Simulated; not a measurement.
# Zn3Se2Tb, r2SCAN: a self-consistent calculation at fixed positions

Program: an electronic-structure code (development build), plane waves with its own PAW datasets. The cell is a known structure type with other elements put in, at an estimated volume. It was generated, and needn't be a real material.

## Input

Lengths are in Å, energies in eV and positions fractional. Keys for the starting density, mixing and convergence are left out.

```yaml
crystal:
  lattice:
    - [2.763496, 4.786514, 0.0]
    - [-2.763496, 4.786514, 0.0]
    - [0.0, 0.0, 4.412012]
  atoms:
    - { symbol: Zn, position: [0.5, 0.5, 0.5] }
    - { symbol: Zn, position: [0.5, 0.0, 0.5] }
    - { symbol: Zn, position: [0.0, 0.5, 0.5] }
    - { symbol: Se, position: [0.3333, 0.3334, 0.0] }
    - { symbol: Se, position: [0.6666, 0.6667, 0.0] }
    - { symbol: Tb, position: [0.0, 0.0, 0.0] }
kpoints:
  mp_grid: { grid: [4, 4, 4], shift: [0.0, 0.0, 0.0] }
magnetization:
  spin_polarized: false
scf:
  occupations: { method: fermi_dirac }
  lower_state_search: standard
hamiltonian:
  pseudopotentials: { kind: paw }
  xc: r2scan
basis:
  ecutwfc: 500
```

## Result

- Free energy: -30887.3661 eV per cell, -5147.8943 eV per atom (its zero depends on the PAW datasets)
- Energy extrapolated to zero smearing: -30887.2839 eV per cell
- Valence electrons: 87
- k-points at the start of the run: 36 (the crystal's symmetry wasn't imposed)
- Spin: not polarised

Electrons near each atom are the smooth valence density's integral over a sphere (radii in Å: Zn 1.40, Se 1.40, Tb 1.40). The spheres may overlap, only waves up to 11 Å⁻¹ are summed, and the values aren't ionic charges.

| Atom | Electrons |
|---|---|
| Zn 1 | 11.20 |
| Zn 2 | 11.20 |
| Zn 3 | 11.20 |
| Se 4 | 15.19 |
| Se 5 | 15.19 |
| Tb 6 | 16.69 |

Long-wave Fourier components of the smooth valence density, as its integral over the cell times exp(-iG·r), in electrons:

| h k l | d, Å | Re | Im |
|---|---|---|---|
| 0 1 0 | 4.787 | -8.67 | 0.00 |
| 1 0 0 | 4.787 | -8.67 | 0.00 |
| 1 1 0 | 4.787 | -8.66 | 0.00 |
| 0 0 1 | 4.412 | 11.0 | 0.00 |
| 0 1 1 | 3.244 | 9.54 | 0.00 |
| 0 1 -1 | 3.244 | 9.54 | 0.00 |
| 1 0 1 | 3.244 | 9.54 | 0.00 |
| 1 0 -1 | 3.244 | 9.54 | 0.00 |
| 1 1 1 | 3.244 | 9.54 | 0.00 |
| 1 1 -1 | 3.244 | 9.54 | 0.00 |
| 1 -1 0 | 2.764 | 23.3 | 0.01 |
| 1 2 0 | 2.764 | 23.3 | -0.01 |
| 2 1 0 | 2.764 | 23.3 | 0.01 |
| 0 2 0 | 2.393 | 22.2 | 0.01 |

This state isn't known to be the ground state.
